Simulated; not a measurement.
# Pd2Te2, PBE +U: a self-consistent calculation at fixed positions

Program: an electronic-structure code (development build), plane waves with its own PAW datasets. The cell is a known structure type with other elements put in, at an estimated volume. It was generated, and needn't be a real material.

## Input

Lengths are in Å, energies in eV and positions fractional. Keys for the starting density, mixing and convergence are left out.

```yaml
crystal:
  lattice:
    - [6.01128136, 3.00564068, 3.00564068]
    - [3.00564068, 6.01128136, 3.00564068]
    - [3.00564068, 3.00564068, 6.01128136]
  atoms:
    - { symbol: Pd, position: [0.0, 0.0, 0.0], spin: 2.0 }
    - { symbol: Pd, position: [0.5, 0.5, 0.5], spin: 2.0 }
    - { symbol: Te, position: [0.25, 0.25, 0.25] }
    - { symbol: Te, position: [0.75, 0.75, 0.75] }
kpoints:
  mp_grid: { grid: [5, 5, 5], shift: [0.0, 0.0, 0.0] }
magnetization:
  spin_polarized: true
scf:
  occupations: { method: fermi_dirac, width: 0.0118 }
hamiltonian:
  pseudopotentials: { kind: paw }
  xc: pbe
  hubbard:
    projectors: all-electron-ortho-atomic
    sites: [{ species: Pd, l: d, u_eff: 1.83 }]
basis:
  ecutwfc: 420
```

## Result

- Free energy: -27904.6433 eV per cell, -6976.1608 eV per atom (its zero depends on the PAW datasets)
- Energy extrapolated to zero smearing: -27904.6428 eV per cell
- Valence electrons: 68
- k-points at the start of the run: 19
- Spin: collinear, with every site's spin moment under 0.01 μB

Electrons near each atom are the smooth valence density's integral over a sphere (radii in Å: Pd 1.40, Te 1.40). The spheres may overlap, only waves up to 11 Å⁻¹ are summed, and the values aren't ionic charges.

| Atom | Electrons |
|---|---|
| Pd 1 | 17.04 |
| Pd 2 | 17.04 |
| Te 3 | 13.86 |
| Te 4 | 13.86 |

Long-wave Fourier components of the smooth valence density, as the integral over the cell of the density times exp(-iG·r), in electrons:

| h k l | d, Å | Re | Im |
|---|---|---|---|
| 0 1 1 | 3.471 | 4.93 | 0.00 |
| 1 0 1 | 3.471 | 4.93 | 0.00 |
| 1 1 0 | 3.471 | 4.93 | 0.00 |
| 2 2 2 | 3.471 | 4.95 | 0.00 |
| 1 1 2 | 3.006 | 41.9 | 0.00 |
| 1 2 1 | 3.006 | 41.9 | 0.00 |
| 2 1 1 | 3.006 | 41.9 | 0.00 |
| 0 1 -1 | 2.125 | 29.2 | 0.00 |
| 1 0 -1 | 2.125 | 29.2 | 0.00 |
| 1 -1 0 | 2.125 | 29.2 | 0.00 |
| 2 3 3 | 2.125 | 29.2 | 0.00 |
| 3 2 3 | 2.125 | 29.2 | 0.00 |
| 3 3 2 | 2.125 | 29.2 | 0.00 |
| 0 0 2 | 1.812 | 2.19 | 0.00 |

This state isn't known to be the ground state.
